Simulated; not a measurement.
# B8Tb4, PBE: a self-consistent calculation at fixed positions

Program: an electronic-structure code (development build), plane waves with its own PAW datasets. The cell is a slab in vacuum. It was generated, and needn't be a real material.

## Input

Lengths are in Å, energies in eV and positions fractional. Keys for the starting density, mixing and convergence are left out.

```yaml
crystal:
  lattice:
    - [5.071538, 0.0, 0.0]
    - [2.305686, 6.066858, 0.0]
    - [0.0, 0.0, 17.849381]
  atoms:
    - { symbol: B, position: [0.843833, 0.117632, 0.109181] }
    - { symbol: B, position: [0.306953, 0.121204, 0.25375] }
    - { symbol: B, position: [0.769111, 0.655176, 0.046019] }
    - { symbol: B, position: [0.290998, 0.66873, 0.18721] }
    - { symbol: B, position: [0.963213, 0.333574, 0.039248] }
    - { symbol: B, position: [0.474729, 0.331185, 0.183274] }
    - { symbol: B, position: [0.9777, 0.800334, 0.121634] }
    - { symbol: B, position: [0.457988, 0.812644, 0.258973] }
    - { symbol: Tb, position: [0.404302, 0.983377, 0.110514] }
    - { symbol: Tb, position: [0.894206, 0.000971, 0.258016] }
    - { symbol: Tb, position: [0.398098, 0.513716, 0.038334] }
    - { symbol: Tb, position: [0.88521, 0.500503, 0.182685] }
kpoints:
  mp_grid: { grid: [4, 3, 1], shift: [0.0, 0.5, 0.0] }
magnetization:
  spin_polarized: false
scf:
  occupations: { method: fermi_dirac }
  lower_state_search: "off"
hamiltonian:
  pseudopotentials: { kind: paw }
  xc: pbe
basis:
  ecutwfc: 420
```

## Result

- Free energy: -40996.7011 eV per cell, -3416.3918 eV per atom (its zero depends on the PAW datasets)
- Energy extrapolated to zero smearing: -40995.1955 eV per cell
- Valence electrons: 100
- k-points at the start of the run: 7
- Spin: not polarised

Electrons near each atom are the smooth valence density's integral over a sphere (radii in Å: B 1.15, Tb 1.40). The spheres may overlap, only waves up to 11 Å⁻¹ are summed, and the values aren't ionic charges.

| Atom | Electrons |
|---|---|
| B 1 | 2.55 |
| B 2 | 2.55 |
| B 3 | 2.62 |
| B 4 | 2.74 |
| B 5 | 2.46 |
| B 6 | 2.49 |
| B 7 | 2.80 |
| B 8 | 2.58 |
| Tb 9 | 16.98 |
| Tb 10 | 16.93 |
| Tb 11 | 16.94 |
| Tb 12 | 16.99 |

Long-wave Fourier components of the smooth valence density, as the integral over the cell of the density times exp(-iG·r), in electrons:

| h k l | d, Å | Re | Im |
|---|---|---|---|
| 0 0 1 | 17.849 | 51.4 | -68.8 |
| 0 0 2 | 8.925 | -14.4 | -49.1 |
| 0 1 0 | 6.067 | 0.27 | 4.32 |
| 0 0 3 | 5.950 | -12.5 | -5.12 |
| 0 1 1 | 5.744 | -9.54 | -6.41 |
| 0 1 -1 | 5.744 | -14.8 | 12.1 |
| 0 1 2 | 5.017 | -15.9 | 6.35 |
| 0 1 -2 | 5.017 | -21.5 | -5.27 |
| 1 0 0 | 4.741 | -1.20 | 1.46 |
| 1 1 0 | 4.615 | 2.10 | -3.83 |
| 1 0 1 | 4.582 | -5.31 | -16.5 |
| 1 0 -1 | 4.582 | -20.6 | 0.59 |
| 1 1 1 | 4.468 | -5.02 | -2.73 |
| 1 1 -1 | 4.468 | 2.85 | -5.67 |

This state isn't known to be the ground state. Spin polarisation was switched off, and a magnetic state may lie much lower.
